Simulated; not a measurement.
# Si4Ce2Co4, PBE: a self-consistent calculation at fixed positions

Program: an electronic-structure code (development build), plane waves with its own PAW datasets. The cell is strained, with displaced atoms. It was generated, and needn't be a real material.

## Input

Lengths are in Å, energies in eV and positions fractional. Keys for the starting density, mixing and convergence are left out.

```yaml
crystal:
  lattice:
    - [-0.142524, 8.179031, 0.142237]
    - [4.114413, -0.071262, 0.129858]
    - [1.86122, 1.921306, -4.890253]
  atoms:
    - { symbol: Si, position: [0.189136, 0.353727, 0.23703] }
    - { symbol: Si, position: [0.693809, 0.397529, 0.219011] }
    - { symbol: Si, position: [0.306576, 0.643322, 0.740942] }
    - { symbol: Si, position: [0.816841, 0.684115, 0.728453] }
    - { symbol: Ce, position: [0.985916, 0.988892, 0.021576] }
    - { symbol: Ce, position: [0.480697, 0.990393, 0.010673] }
    - { symbol: Co, position: [0.378569, 0.233044, 0.502067] }
    - { symbol: Co, position: [0.892963, 0.277279, 0.478211] }
    - { symbol: Co, position: [0.136757, 0.779234, 0.488259] }
    - { symbol: Co, position: [0.637432, 0.793801, 0.519073] }
kpoints:
  mp_grid: { grid: [3, 5, 4], shift: [0.5, 0.5, 0.0] }
magnetization:
  spin_polarized: false
scf:
  occupations: { method: fermi_dirac }
  lower_state_search: "off"
hamiltonian:
  pseudopotentials: { kind: paw }
  xc: pbe
basis:
  ecutwfc: 420
```

## Result

- Free energy: -36204.9666 eV per cell, -3620.4967 eV per atom (its zero depends on the PAW datasets)
- Energy extrapolated to zero smearing: -36204.7068 eV per cell
- Valence electrons: 108
- k-points at the start of the run: 31
- Spin: not polarised

Electrons near each atom are the smooth valence density's integral over a sphere (radii in Å: Si 1.40, Ce 1.40, Co 1.39). The spheres may overlap, only waves up to 11 Å⁻¹ are summed, and the values aren't ionic charges.

| Atom | Electrons |
|---|---|
| Si 1 | 3.67 |
| Si 2 | 3.49 |
| Si 3 | 3.64 |
| Si 4 | 3.74 |
| Ce 5 | 9.35 |
| Ce 6 | 9.33 |
| Co 7 | 16.76 |
| Co 8 | 16.80 |
| Co 9 | 16.86 |
| Co 10 | 16.80 |

Long-wave Fourier components of the smooth valence density, as its integral over the cell times exp(-iG·r), in electrons:

| h k l | d, Å | Re | Im |
|---|---|---|---|
| 1 0 0 | 7.659 | 1.34 | -1.43 |
| 1 0 1 | 5.064 | -1.80 | -3.25 |
| 0 0 1 | 4.981 | -43.6 | -2.81 |
| 0 1 0 | 3.886 | 14.0 | 0.97 |
| 2 0 0 | 3.830 | 6.69 | 2.77 |
| 2 0 1 | 3.732 | 10.3 | 0.41 |
| 0 1 1 | 3.713 | -0.96 | 0.69 |
| 1 -1 0 | 3.688 | -2.18 | -1.30 |
| 1 0 -1 | 3.634 | -0.28 | 4.63 |
| 1 1 1 | 3.514 | 3.27 | -2.06 |
| 1 1 0 | 3.278 | -4.58 | -2.03 |
| 1 -1 -1 | 3.192 | 3.53 | -1.64 |
| 2 -1 0 | 2.950 | -37.1 | 2.38 |
| 2 1 1 | 2.845 | -34.8 | 13.5 |

This state isn't known to be the ground state.
